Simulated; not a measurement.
# I4F4, a composed functional: a self-consistent calculation at fixed positions

Program: an electronic-structure code (development build), plane waves with its own PAW datasets. The cell is a known structure type with other elements put in, at an estimated volume. It was generated, and needn't be a real material.

## Input

Lengths are in Å, energies in eV and positions fractional. Keys for the starting density, mixing and convergence are left out.

```yaml
crystal:
  lattice:
    - [0.0, 3.707725, 0.0]
    - [6.819217, -1.853862, 0.0]
    - [-0.256517, 1.853862, -8.372729]
  atoms:
    - { symbol: I, position: [0.65374, 0.12497, 0.81749] }
    - { symbol: I, position: [0.34626, 0.87503, 0.18251] }
    - { symbol: F, position: [0.92917, 0.69017, 0.83183] }
    - { symbol: F, position: [0.07083, 0.30983, 0.16817] }
    - { symbol: I, position: [0.11073, 0.77307, 0.55161] }
    - { symbol: I, position: [0.88927, 0.22693, 0.44839] }
    - { symbol: F, position: [0.30659, 0.42726, 0.81408] }
    - { symbol: F, position: [0.69341, 0.57274, 0.18592] }
kpoints:
  mp_grid: { grid: [3, 2, 1], shift: [0, 0, 0] }
magnetization:
  spin_polarized: false
scf:
  occupations: { method: fermi_dirac }
hamiltonian:
  pseudopotentials: { kind: paw }
  xc:
    exchange: pbe
    correlation: pbe
    exx: { coeff: 0.42, omega: 0.17 }
basis:
  ecutwfc: 420
```

## Result

The hybrid ran on the mesh above. Its free energy and density were then corrected to a 5×3×2 mesh, by adding the change that a PBE run showed between the two meshes.

- Free energy: -33298.8320 eV per cell, -4162.3540 eV per atom (its zero depends on the PAW datasets)
- Valence electrons: 96
- k-points at the start of the run: 4
- Spin: not polarised

Electrons near each atom are the smooth valence density's integral over a sphere (radii in Å: I 1.40, F 0.96). The spheres may overlap, only waves up to 11 Å⁻¹ are summed, and the values aren't ionic charges.

| Atom | Electrons |
|---|---|
| I 1 | 14.66 |
| I 2 | 14.66 |
| F 3 | 6.55 |
| F 4 | 6.55 |
| I 5 | 14.74 |
| I 6 | 14.74 |
| F 7 | 6.51 |
| F 8 | 6.51 |

Long-wave Fourier components of the smooth valence density, as its integral over the cell times exp(-iG·r), in electrons:

| h k l | d, Å | Re | Im |
|---|---|---|---|
| 0 0 1 | 8.373 | -4.56 | 0.00 |
| 0 1 0 | 6.816 | 8.14 | 0.00 |
| 0 1 -1 | 5.367 | -6.68 | 0.00 |
| 0 1 1 | 5.208 | 0.80 | 0.00 |
| 0 0 2 | 4.186 | -11.5 | 0.00 |
| 0 1 -2 | 3.617 | -18.4 | 0.00 |
| 0 1 2 | 3.519 | 21.1 | 0.00 |
| 1 0 0 | 3.505 | 10.9 | 0.00 |
| 1 -1 1 | 3.505 | 10.9 | 0.00 |
| 1 -1 0 | 3.493 | -24.1 | 0.00 |
| 1 0 1 | 3.493 | -24.2 | 0.00 |
| 0 2 0 | 3.408 | -22.1 | 0.00 |
| 0 2 -1 | 3.191 | 1.88 | 0.00 |
| 0 2 1 | 3.123 | 32.6 | 0.00 |

This state isn't known to be the ground state.
